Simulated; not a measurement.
# RhLi2O2, r2SCAN with spin-orbit coupling: a self-consistent calculation at fixed positions

Program: an electronic-structure code (development build), plane waves with its own PAW datasets. The cell is a known structure type with other elements put in, then strained and with its atoms displaced. It was generated, and needn't be a real material.

## Input

Lengths are in Å, energies in eV and positions fractional. Keys for the starting density, mixing and convergence are left out.

```yaml
crystal:
  lattice:
    - [0.002152, 2.765645, -0.026018]
    - [3.922422, 0.002899, -0.075635]
    - [2.053481, 1.426524, -4.786521]
  atoms:
    - { symbol: Rh, position: [0.992877, 0.503339, 0.997514], spin: 1, spin_axis: [0.38026, 0.26416, -0.88635] }
    - { symbol: Li, position: [0.303661, 0.767729, 0.404327] }
    - { symbol: Li, position: [0.604665, 0.206252, 0.605613] }
    - { symbol: O, position: [0.256094, 0.364798, 0.320447] }
    - { symbol: O, position: [0.648004, 0.629508, 0.729852] }
kpoints:
  mp_grid: { grid: [7, 5, 4], shift: [0.5, 0.0, 0.5] }
magnetization:
  noncollinear: true
  spin_orbit: true
scf:
  occupations: { method: fermi_dirac }
hamiltonian:
  pseudopotentials: { kind: paw_fr }
  xc: r2scan
basis:
  ecutwfc: 500
```

## Result

- Free energy: -7957.0970 eV per cell, -1591.4194 eV per atom (its zero depends on the PAW datasets)
- Energy extrapolated to zero smearing: -7957.0709 eV per cell
- Valence electrons: 35
- k-points at the start of the run: 140
- Spin: spinor wavefunctions
- Total spin moment of the cell: about (0.4, 0.3, -0.9) μB

Electrons near each atom are the smooth valence density's integral over a sphere (radii in Å: Rh 1.40, Li 1.40, O 0.95). The spheres may overlap, only waves up to 11 Å⁻¹ are summed, and the values aren't ionic charges. The spin moments are the program's own, under a smooth weight round each atom that overlaps its neighbours', so an atom can show some of a neighbour's spin and they needn't add up to the total.

| Atom | Electrons | Spin moment (x, y, z), μB |
|---|---|---|
| Rh 1 | 16.93 | 0.26, 0.18, -0.59 |
| Li 2 | 3.55 | 0.01, 0.01, -0.01 |
| Li 3 | 3.62 | 0.01, 0.01, -0.02 |
| O 4 | 5.78 | 0.06, 0.04, -0.14 |
| O 5 | 5.86 | 0.09, 0.06, -0.20 |

Long-wave Fourier components of the smooth valence density, as its integral over the cell times exp(-iG·r), in electrons:

| h k l | d, Å | Re | Im |
|---|---|---|---|
| 0 0 1 | 4.732 | 7.08 | 0.77 |
| 0 1 1 | 3.672 | -15.5 | 0.94 |
| 0 1 0 | 3.574 | -17.8 | 0.14 |
| 1 0 1 | 2.667 | 2.97 | -0.37 |
| 1 0 0 | 2.641 | 5.04 | -0.98 |
| 0 1 2 | 2.505 | -4.64 | -2.43 |
| 0 1 -1 | 2.413 | -4.20 | 1.24 |
| 0 0 2 | 2.366 | 3.74 | 2.19 |
| 1 1 1 | 2.261 | -4.09 | -0.27 |
| 1 -1 0 | 2.259 | -4.53 | 0.71 |
| 1 0 2 | 2.099 | 14.4 | 0.93 |
| 1 1 2 | 2.070 | -5.01 | 0.45 |
| 1 0 -1 | 2.061 | 15.6 | 3.91 |
| 1 -1 -1 | 2.044 | -9.11 | -1.71 |

This state isn't known to be the ground state.
